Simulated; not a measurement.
# Ga2Se4Cd, PBE: a self-consistent calculation at fixed positions

Program: an electronic-structure code (development build), plane waves with its own PAW datasets. The cell is disordered. It was generated, and needn't be a real material.

## Input

Lengths are in Å, energies in eV and positions fractional. Keys for the starting density, mixing and convergence are left out.

```yaml
crystal:
  lattice:
    - [5.235281, -0.561021, -0.927779]
    - [0.59127, 6.39312, -0.520721]
    - [0.796013, -0.227969, 5.349724]
  atoms:
    - { symbol: Ga, position: [0.600049, 0.649219, 0.70582] }
    - { symbol: Se, position: [0.429699, 0.40173, 0.105588] }
    - { symbol: Se, position: [0.922947, 0.261777, 0.953886] }
    - { symbol: Se, position: [0.105871, 0.840134, 0.804483] }
    - { symbol: Se, position: [0.883263, 0.830161, 0.297254] }
    - { symbol: Ga, position: [0.04865, 0.435988, 0.489312] }
    - { symbol: Cd, position: [0.489674, 0.126406, 0.56891] }
kpoints:
  mp_grid: { grid: [4, 3, 4], shift: [0.0, 0.5, 0.5] }
magnetization:
  spin_polarized: false
scf:
  occupations: { method: fermi_dirac }
  lower_state_search: "off"
hamiltonian:
  pseudopotentials: { kind: paw }
  xc: pbe
basis:
  ecutwfc: 420
```

## Result

- Free energy: -37695.7085 eV per cell, -5385.1012 eV per atom (its zero depends on the PAW datasets)
- Energy extrapolated to zero smearing: -37695.6353 eV per cell
- Valence electrons: 110
- k-points at the start of the run: 24
- Spin: not polarised

Electrons near each atom are the smooth valence density's integral over a sphere (radii in Å: Ga 1.40, Se 1.40, Cd 1.40). The spheres may overlap, only waves up to 11 Å⁻¹ are summed, and the values aren't ionic charges.

| Atom | Electrons |
|---|---|
| Ga 1 | 11.60 |
| Se 2 | 14.70 |
| Se 3 | 14.69 |
| Se 4 | 14.71 |
| Se 5 | 14.70 |
| Ga 6 | 11.62 |
| Cd 7 | 18.52 |

Long-wave Fourier components of the smooth valence density, as its integral over the cell times exp(-iG·r), in electrons:

| h k l | d, Å | Re | Im |
|---|---|---|---|
| 0 1 0 | 6.404 | -3.21 | -5.91 |
| 0 0 1 | 5.380 | -5.11 | 12.5 |
| 1 0 0 | 5.345 | 5.41 | 3.37 |
| 0 1 -1 | 4.358 | -3.70 | -12.0 |
| 1 -1 0 | 4.109 | 8.26 | -10.4 |
| 1 1 0 | 4.098 | -1.63 | 15.3 |
| 0 1 1 | 3.916 | -11.2 | 0.36 |
| 1 0 -1 | 3.837 | 4.01 | 3.16 |
| 1 0 1 | 3.748 | 13.3 | -5.83 |
| 1 1 -1 | 3.406 | 11.1 | -16.3 |
| 1 -1 1 | 3.350 | 18.1 | -7.13 |
| 0 2 0 | 3.202 | -14.8 | 15.7 |
| 1 -1 -1 | 3.187 | 7.15 | 22.3 |
| 1 1 1 | 3.131 | 52.0 | -2.45 |

This state isn't known to be the ground state.
